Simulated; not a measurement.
# Hf2Ni2F8, PBE: a self-consistent calculation at fixed positions

Program: an electronic-structure code (development build), plane waves with its own PAW datasets. The cell is a known structure type with other elements put in, at an estimated volume. It was generated, and needn't be a real material.

## Input

Lengths are in Å, energies in eV and positions fractional. Keys for the starting density, mixing and convergence are left out.

```yaml
crystal:
  lattice:
    - [3.969565, 0.0, 0.0]
    - [1.984782, -6.898146, 0.0]
    - [0.0, 0.0, -5.52104]
  atoms:
    - { symbol: Hf, position: [0.14761, 0.70478, 0.03588] }
    - { symbol: Hf, position: [0.85239, 0.29522, 0.53588] }
    - { symbol: Ni, position: [0.58712, 0.82576, 0.49636] }
    - { symbol: Ni, position: [0.41288, 0.17424, 0.99636] }
    - { symbol: F, position: [0.3004, 0.3992, 0.7967] }
    - { symbol: F, position: [0.6996, 0.6008, 0.2967] }
    - { symbol: F, position: [0.3332, 0.3336, 0.2717] }
    - { symbol: F, position: [0.6668, 0.6664, 0.7717] }
    - { symbol: F, position: [0.5284, 0.9432, 0.1755] }
    - { symbol: F, position: [0.4716, 0.0568, 0.6755] }
    - { symbol: F, position: [0.9204, 0.1592, 0.9898] }
    - { symbol: F, position: [0.0796, 0.8408, 0.4898] }
kpoints:
  mp_grid: { grid: [5, 3, 3], shift: [0.5, 0.0, 0.5] }
magnetization:
  spin_polarized: false
scf:
  occupations: { method: methfessel_paxton, width: 0.036 }
  lower_state_search: "off"
hamiltonian:
  pseudopotentials: { kind: paw }
  xc: pbe
basis:
  ecutwfc: 420
```

## Result

- Free energy: -49584.9997 eV per cell, -4132.0833 eV per atom (its zero depends on the PAW datasets)
- Energy extrapolated to zero smearing: -49584.9999 eV per cell
- Valence electrons: 144
- k-points at the start of the run: 16
- Spin: not polarised

Electrons near each atom are the smooth valence density's integral over a sphere (radii in Å: Hf 1.40, Ni 1.38, F 0.96). The spheres may overlap, only waves up to 11 Å⁻¹ are summed, and the values aren't ionic charges.

| Atom | Electrons |
|---|---|
| Hf 1 | 23.48 |
| Hf 2 | 23.48 |
| Ni 3 | 18.47 |
| Ni 4 | 18.47 |
| F 5 | 6.70 |
| F 6 | 6.70 |
| F 7 | 6.70 |
| F 8 | 6.70 |
| F 9 | 6.73 |
| F 10 | 6.73 |
| F 11 | 6.69 |
| F 12 | 6.69 |

Long-wave Fourier components of the smooth valence density, as its integral over the cell times exp(-iG·r), in electrons:

| h k l | d, Å | Re | Im |
|---|---|---|---|
| 0 1 0 | 6.898 | 4.64 | 0.00 |
| 0 1 1 | 4.310 | 10.4 | 1.96 |
| 0 1 -1 | 4.310 | -10.4 | 1.96 |
| 1 0 0 | 3.815 | -12.8 | 0.00 |
| 1 1 0 | 3.815 | -12.8 | 0.00 |
| 0 2 0 | 3.449 | -46.4 | 0.00 |
| 1 0 1 | 3.139 | -4.09 | -37.6 |
| 1 0 -1 | 3.139 | 4.09 | -37.6 |
| 1 1 1 | 3.139 | 4.09 | 37.6 |
| 1 1 -1 | 3.139 | -4.09 | 37.6 |
| 1 2 0 | 3.005 | -19.3 | 0.00 |
| 1 -1 0 | 3.005 | -19.3 | 0.00 |
| 0 2 1 | 2.925 | 2.58 | -44.6 |
| 0 2 -1 | 2.925 | -2.58 | -44.6 |

This state isn't known to be the ground state.
